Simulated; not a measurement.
# P4La4, a composed functional: a self-consistent calculation at fixed positions

Program: an electronic-structure code (development build), plane waves with its own PAW datasets. The cell is strained, with displaced atoms. It was generated, and needn't be a real material.

## Input

Lengths are in Å, energies in eV and positions fractional. Keys for the starting density, mixing and convergence are left out.

```yaml
crystal:
  lattice:
    - [-3.054075, -0.018497, 3.051937]
    - [3.027143, -6.096306, 3.061999]
    - [3.057063, 6.089232, 3.01793]
  atoms:
    - { symbol: P, position: [0.972692, 0.260439, 0.772745] }
    - { symbol: P, position: [0.986379, 0.76435, 0.223491] }
    - { symbol: P, position: [0.456655, 0.224767, 0.236154] }
    - { symbol: P, position: [0.500922, 0.718641, 0.731351] }
    - { symbol: La, position: [0.036256, 0.989838, 0.986415] }
    - { symbol: La, position: [0.961845, 0.485346, 0.493795] }
    - { symbol: La, position: [0.535772, 0.012967, 0.50398] }
    - { symbol: La, position: [0.510718, 0.491148, 0.988474] }
kpoints:
  mp_grid: { grid: [4, 3, 3], shift: [0.0, 0.0, 0.0] }
magnetization:
  spin_polarized: false
scf:
  occupations: { method: gaussian, width: 0.0164 }
  lower_state_search: "off"
hamiltonian:
  pseudopotentials: { kind: paw }
  xc: { exchange: { pbe: 0.13, rpbe: 0.87 }, correlation: lda }
basis:
  ecutwfc: 420
```

## Result

- Free energy: -28402.1074 eV per cell, -3550.2634 eV per atom (its zero depends on the PAW datasets)
- Energy extrapolated to zero smearing: -28402.1074 eV per cell
- Valence electrons: 64
- k-points at the start of the run: 19
- Spin: not polarised

Electrons near each atom are the smooth valence density's integral over a sphere (radii in Å: P 1.39, La 1.40). The spheres may overlap, only waves up to 11 Å⁻¹ are summed, and the values aren't ionic charges.

| Atom | Electrons |
|---|---|
| P 1 | 4.69 |
| P 2 | 4.57 |
| P 3 | 4.63 |
| P 4 | 4.62 |
| La 5 | 8.24 |
| La 6 | 8.18 |
| La 7 | 8.18 |
| La 8 | 8.22 |

Long-wave Fourier components of the smooth valence density, as its integral over the cell times exp(-iG·r), in electrons:

| h k l | d, Å | Re | Im |
|---|---|---|---|
| 0 1 0 | 7.032 | -0.06 | -1.45 |
| 0 0 1 | 7.022 | 1.21 | 1.24 |
| 0 1 -1 | 6.093 | 0.14 | 2.27 |
| 1 0 0 | 4.317 | -0.11 | 1.93 |
| 0 1 1 | 4.301 | 0.16 | -0.69 |
| 1 0 -1 | 3.687 | 1.82 | -2.95 |
| 1 1 0 | 3.687 | 0.19 | -1.29 |
| 0 2 -1 | 3.675 | -0.99 | 0.55 |
| 1 -1 0 | 3.672 | 0.61 | -2.32 |
| 0 1 -2 | 3.671 | -1.85 | -0.14 |
| 1 0 1 | 3.669 | -0.08 | -3.67 |
| 1 1 -1 | 3.537 | 9.82 | -2.98 |
| 0 2 0 | 3.516 | 10.3 | 0.31 |
| 0 0 2 | 3.511 | 10.3 | 0.58 |

This state isn't known to be the ground state.
